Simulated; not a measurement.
# TlHgN3O6Ni, r2SCAN: a self-consistent calculation at fixed positions

Program: an electronic-structure code (development build), plane waves with its own PAW datasets. The cell is a crystal's, with a point defect. It was generated, and needn't be a real material.

## Input

Lengths are in Å, energies in eV and positions fractional. Keys for the starting density, mixing and convergence are left out.

```yaml
crystal:
  lattice:
    - [5.589604, -0.055376, -0.142216]
    - [-0.055376, 5.460107, 0.091858]
    - [-0.142216, 0.091858, 5.620571]
  atoms:
    - { symbol: Tl, position: [0.014984, 0.034578, 0.027849] }
    - { symbol: Hg, position: [0.522696, 0.481973, 0.463942] }
    - { symbol: "N", position: [0.037264, 0.466784, 0.483615] }
    - { symbol: "N", position: [0.534738, 0.013536, 0.489515] }
    - { symbol: "N", position: [0.486457, 0.517101, 0.005263] }
    - { symbol: O, position: [0.004552, 0.239268, 0.499896] }
    - { symbol: O, position: [0.029546, 0.77176, 0.493135] }
    - { symbol: O, position: [0.540542, 0.993442, 0.247598] }
    - { symbol: O, position: [0.559339, 0.998699, 0.770144] }
    - { symbol: O, position: [0.260034, 0.470563, 0.016289] }
    - { symbol: O, position: [0.759496, 0.50012, 0.029725] }
    - { symbol: Ni, position: [0.325561, 0.70703, 0.196927] }
kpoints:
  mp_grid: { grid: [3, 4, 3], shift: [0.5, 0.0, 0.0] }
magnetization:
  spin_polarized: false
scf:
  occupations: { method: fermi_dirac }
  lower_state_search: "off"
hamiltonian:
  pseudopotentials: { kind: paw }
  xc: r2scan
basis:
  ecutwfc: 500
```

## Result

- Free energy: -35669.6596 eV per cell, -2972.4716 eV per atom (its zero depends on the PAW datasets)
- Energy extrapolated to zero smearing: -35669.5009 eV per cell
- Valence electrons: 102
- k-points at the start of the run: 19
- Spin: not polarised

Electrons near each atom are the smooth valence density's integral over a sphere (radii in Å: Tl 1.40, Hg 1.40, N 1.02, O 0.95, Ni 1.38). The spheres may overlap, only waves up to 11 Å⁻¹ are summed, and the values aren't ionic charges.

| Atom | Electrons |
|---|---|
| Tl 1 | 11.14 |
| Hg 2 | 18.68 |
| N 3 | 5.17 |
| N 4 | 4.91 |
| N 5 | 5.39 |
| O 6 | 5.82 |
| O 7 | 5.37 |
| O 8 | 5.71 |
| O 9 | 5.38 |
| O 10 | 5.98 |
| O 11 | 5.45 |
| Ni 12 | 18.98 |

Long-wave Fourier components of the smooth valence density, as its integral over the cell times exp(-iG·r), in electrons:

| h k l | d, Å | Re | Im |
|---|---|---|---|
| 0 0 1 | 5.613 | -4.71 | -23.7 |
| 1 0 0 | 5.583 | -18.0 | -11.2 |
| 0 1 0 | 5.457 | -14.1 | 10.2 |
| 1 0 -1 | 4.062 | 19.3 | -14.4 |
| 0 1 1 | 3.978 | 20.9 | 12.6 |
| 1 -1 0 | 3.940 | 0.53 | 13.3 |
| 1 1 0 | 3.866 | 25.6 | -2.38 |
| 1 0 1 | 3.863 | -6.04 | 2.10 |
| 0 1 -1 | 3.851 | -5.50 | -2.22 |
| 1 -1 -1 | 3.318 | -6.78 | 0.40 |
| 1 1 -1 | 3.202 | 9.04 | 12.5 |
| 1 1 1 | 3.167 | 1.18 | -20.1 |
| 1 -1 1 | 3.139 | 8.30 | 12.2 |
| 0 0 2 | 2.806 | 22.9 | -5.33 |

This state isn't known to be the ground state.
